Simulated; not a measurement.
# Ir4Nd2, PBE +U: a self-consistent calculation at fixed positions

Program: an electronic-structure code (development build), plane waves with its own PAW datasets. The cell matches entry 1538594 of the Crystallography Open Database, at 1.013 times its volume per atom.

## Input

Lengths are in Å, energies in eV and positions fractional. Keys for the starting density, mixing and convergence are left out.

```yaml
crystal:
  lattice:
    - [0.0, 3.81925461, 3.81925461]
    - [3.81925461, 0.0, 3.81925461]
    - [3.81925461, 3.81925461, 0.0]
  atoms:
    - { symbol: Ir, position: [0.625, 0.625, 0.625] }
    - { symbol: Ir, position: [0.125, 0.625, 0.625] }
    - { symbol: Ir, position: [0.625, 0.625, 0.125] }
    - { symbol: Ir, position: [0.625, 0.125, 0.625] }
    - { symbol: Nd, position: [0.0, 0.0, 0.0] }
    - { symbol: Nd, position: [0.25, 0.25, 0.25] }
kpoints:
  mp_grid: { grid: [4, 4, 4], shift: [0.0, 0.0, 0.0] }
magnetization:
  spin_polarized: true
scf:
  occupations: { method: fermi_dirac }
hamiltonian:
  pseudopotentials: { kind: paw }
  xc: pbe
  hubbard:
    projectors: all-electron-ortho-atomic
    sites:
      - { species: Ir, l: d, u_eff: 3.16 }
      - { species: Nd, l: f, u_eff: 2.86 }
basis:
  ecutwfc: 420
```

## Result

- Free energy: -62396.4347 eV per cell, -10399.4058 eV per atom (its zero depends on the PAW datasets)
- Energy extrapolated to zero smearing: -62396.3770 eV per cell
- Valence electrons: 96
- k-points at the start of the run: 36 (the crystal's symmetry wasn't imposed)
- Spin: collinear
- Total spin moment of the cell: about 6.0 μB

Electrons near each atom are the smooth valence density's integral over a sphere (radii in Å: Ir 1.40, Nd 1.40). The spheres may overlap, only waves up to 11 Å⁻¹ are summed, and the values aren't ionic charges. The spin moments are the program's own, from other spheres that don't overlap.

| Atom | Electrons | Spin moment, μB |
|---|---|---|
| Ir 1 | 16.15 | -0.10 |
| Ir 2 | 16.15 | -0.10 |
| Ir 3 | 16.15 | -0.10 |
| Ir 4 | 16.15 | -0.10 |
| Nd 5 | 11.57 | 3.07 |
| Nd 6 | 11.57 | 3.07 |

Long-wave Fourier components of the smooth valence density, as its integral over the cell times exp(-iG·r), in electrons:

| h k l | d, Å | Re | Im |
|---|---|---|---|
| 0 1 0 | 4.410 | -9.19 | 9.19 |
| 1 0 0 | 4.410 | -9.19 | 9.18 |
| 0 0 1 | 4.410 | -9.19 | 9.19 |
| 1 1 1 | 4.410 | -9.19 | -9.19 |
| 1 -1 0 | 2.701 | 11.1 | 0.00 |
| 0 1 -1 | 2.701 | 11.1 | 0.00 |
| 1 0 -1 | 2.701 | 11.1 | 0.00 |
| 1 2 1 | 2.701 | 11.1 | 0.00 |
| 2 1 1 | 2.701 | 11.1 | 0.00 |
| 1 1 2 | 2.701 | 11.1 | 0.00 |
| 0 2 1 | 2.303 | 14.6 | 14.6 |
| 2 0 1 | 2.303 | 14.6 | 14.6 |
| 1 1 -1 | 2.303 | 14.6 | -14.6 |
| 1 2 0 | 2.303 | 14.6 | 14.6 |

This state isn't known to be the ground state. An open f shell has many self-consistent states, and a run often ends in a higher one.
